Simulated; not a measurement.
# Tl, HSE06: a self-consistent calculation at fixed positions

Program: an electronic-structure code (development build), plane waves with its own PAW datasets. The cell is a known structure type with other elements put in, then strained and with its atoms displaced. It was generated, and needn't be a real material.

## Input

Lengths are in Å, energies in eV and positions fractional. Keys for the starting density, mixing and convergence are left out.

```yaml
crystal:
  lattice:
    - [1.744894, 1.108098, 2.213383]
    - [-1.824594, 0.971284, 2.336531]
    - [-0.158334, -2.192, 2.325414]
  atoms:
    - { symbol: Tl, position: [0.947442, 0.01857, 0.026758] }
kpoints:
  mp_grid: { grid: [4, 4, 4], shift: [0, 0, 0] }
magnetization:
  spin_polarized: false
scf:
  occupations: { method: fermi_dirac }
hamiltonian:
  pseudopotentials: { kind: paw }
  xc: hse06
basis:
  ecutwfc: 420
```

## Result

The hybrid ran on the mesh above. Its free energy and density were then corrected to a 6×6×6 mesh, by adding the change that a PBE run showed between the two meshes.

- Free energy: -11447.5009 eV per cell, -11447.5009 eV per atom (its zero depends on the PAW datasets)
- Valence electrons: 13
- k-points at the start of the run: 36
- Spin: not polarised

Electrons near each atom are the smooth valence density's integral over a sphere (radii in Å: Tl 1.40). The spheres may overlap, only waves up to 11 Å⁻¹ are summed, and the values aren't ionic charges.

| Atom | Electrons |
|---|---|
| Tl 1 | 11.32 |

Long-wave Fourier components of the smooth valence density, as its integral over the cell times exp(-iG·r), in electrons:

| h k l | d, Å | Re | Im |
|---|---|---|---|
| 0 0 1 | 2.950 | 6.69 | -1.13 |
| 1 0 0 | 2.831 | 6.12 | 2.10 |
| 0 1 0 | 2.811 | 6.38 | -0.75 |
| 0 1 1 | 2.439 | 5.09 | -1.49 |
| 1 1 0 | 2.317 | 4.79 | 1.04 |
| 1 1 1 | 2.287 | 4.78 | 0.22 |
| 1 0 1 | 2.220 | 4.52 | 0.74 |
| 1 0 -1 | 1.902 | 3.04 | 1.66 |
| 0 1 -1 | 1.782 | 3.01 | 0.15 |
| 1 -1 0 | 1.778 | 2.70 | 1.29 |
| 1 -1 -1 | 1.592 | 1.85 | 1.30 |
| 1 1 -1 | 1.559 | 1.98 | 0.80 |
| 1 1 2 | 1.532 | 2.03 | -0.25 |
| 1 2 1 | 1.521 | 2.00 | -0.14 |

This state isn't known to be the ground state.
